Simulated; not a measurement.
# Ru2Mn2O8, LDA with spin-orbit coupling: a self-consistent calculation at fixed positions

Program: an electronic-structure code (development build), plane waves with its own PAW datasets. The cell is a known structure type with other elements put in, at an estimated volume. It was generated, and needn't be a real material.

## Input

Lengths are in Å, energies in eV and positions fractional. Keys for the starting density, mixing and convergence are left out.

```yaml
crystal:
  lattice:
    - [4.85726, 0.0, 0.0]
    - [0.0, 5.696372, 0.0]
    - [-0.247617, 0.0, 5.132581]
  atoms:
    - { symbol: Ru, position: [0.0, 0.16966, 0.25] }
    - { symbol: Ru, position: [0.0, 0.83034, 0.75] }
    - { symbol: Mn, position: [0.5, 0.6811, 0.25] }
    - { symbol: Mn, position: [0.5, 0.3189, 0.75] }
    - { symbol: O, position: [0.2078, 0.1056, 0.9375] }
    - { symbol: O, position: [0.7922, 0.1056, 0.5625] }
    - { symbol: O, position: [0.7922, 0.8944, 0.0625] }
    - { symbol: O, position: [0.2078, 0.8944, 0.4375] }
    - { symbol: O, position: [0.2595, 0.3712, 0.3881] }
    - { symbol: O, position: [0.7405, 0.3712, 0.1119] }
    - { symbol: O, position: [0.7405, 0.6288, 0.6119] }
    - { symbol: O, position: [0.2595, 0.6288, 0.8881] }
kpoints:
  mp_grid: { grid: [4, 3, 4], shift: [0.5, 0.0, 0.0] }
magnetization:
  noncollinear: true
  spin_orbit: true
scf:
  occupations: { method: fermi_dirac, width: 0.1242 }
hamiltonian:
  pseudopotentials: { kind: paw_fr }
  xc: lda
basis:
  ecutwfc: 420
```

## Result

- Free energy: -23633.1381 eV per cell, -1969.4282 eV per atom (its zero depends on the PAW datasets)
- Energy extrapolated to zero smearing: -23632.7126 eV per cell
- Valence electrons: 110
- k-points at the start of the run: 16
- Spin: spinor wavefunctions, with every site's spin moment under 0.01 μB

Electrons near each atom are the smooth valence density's integral over a sphere (radii in Å: Ru 1.40, Mn 1.40, O 0.95). The spheres may overlap, only waves up to 11 Å⁻¹ are summed, and the values aren't ionic charges.

| Atom | Electrons |
|---|---|
| Ru 1 | 16.02 |
| Ru 2 | 16.02 |
| Mn 3 | 14.13 |
| Mn 4 | 14.13 |
| O 5 | 5.58 |
| O 6 | 5.58 |
| O 7 | 5.58 |
| O 8 | 5.58 |
| O 9 | 5.58 |
| O 10 | 5.58 |
| O 11 | 5.58 |
| O 12 | 5.58 |

Long-wave Fourier components of the smooth valence density, as its integral over the cell times exp(-iG·r), in electrons:

| h k l | d, Å | Re | Im |
|---|---|---|---|
| 0 1 0 | 5.696 | 4.13 | 0.00 |
| 1 0 0 | 4.852 | 4.48 | 0.00 |
| 0 1 1 | 3.813 | -3.20 | 0.00 |
| 0 1 -1 | 3.813 | 3.20 | 0.00 |
| 1 1 0 | 3.693 | 24.9 | 0.00 |
| 1 -1 0 | 3.693 | 24.9 | 0.00 |
| 1 1 -1 | 3.051 | 33.8 | 0.00 |
| 1 -1 -1 | 3.051 | -33.8 | 0.00 |
| 1 1 1 | 2.947 | -33.0 | 0.00 |
| 1 -1 1 | 2.947 | 33.0 | 0.00 |
| 0 2 0 | 2.848 | -19.2 | 0.00 |
| 0 0 2 | 2.566 | -21.0 | 0.00 |
| 0 2 1 | 2.490 | -11.6 | 0.00 |
| 0 2 -1 | 2.490 | 11.6 | 0.00 |

A later search on this cell and these settings reached a lower state, so the state above isn't the ground state.
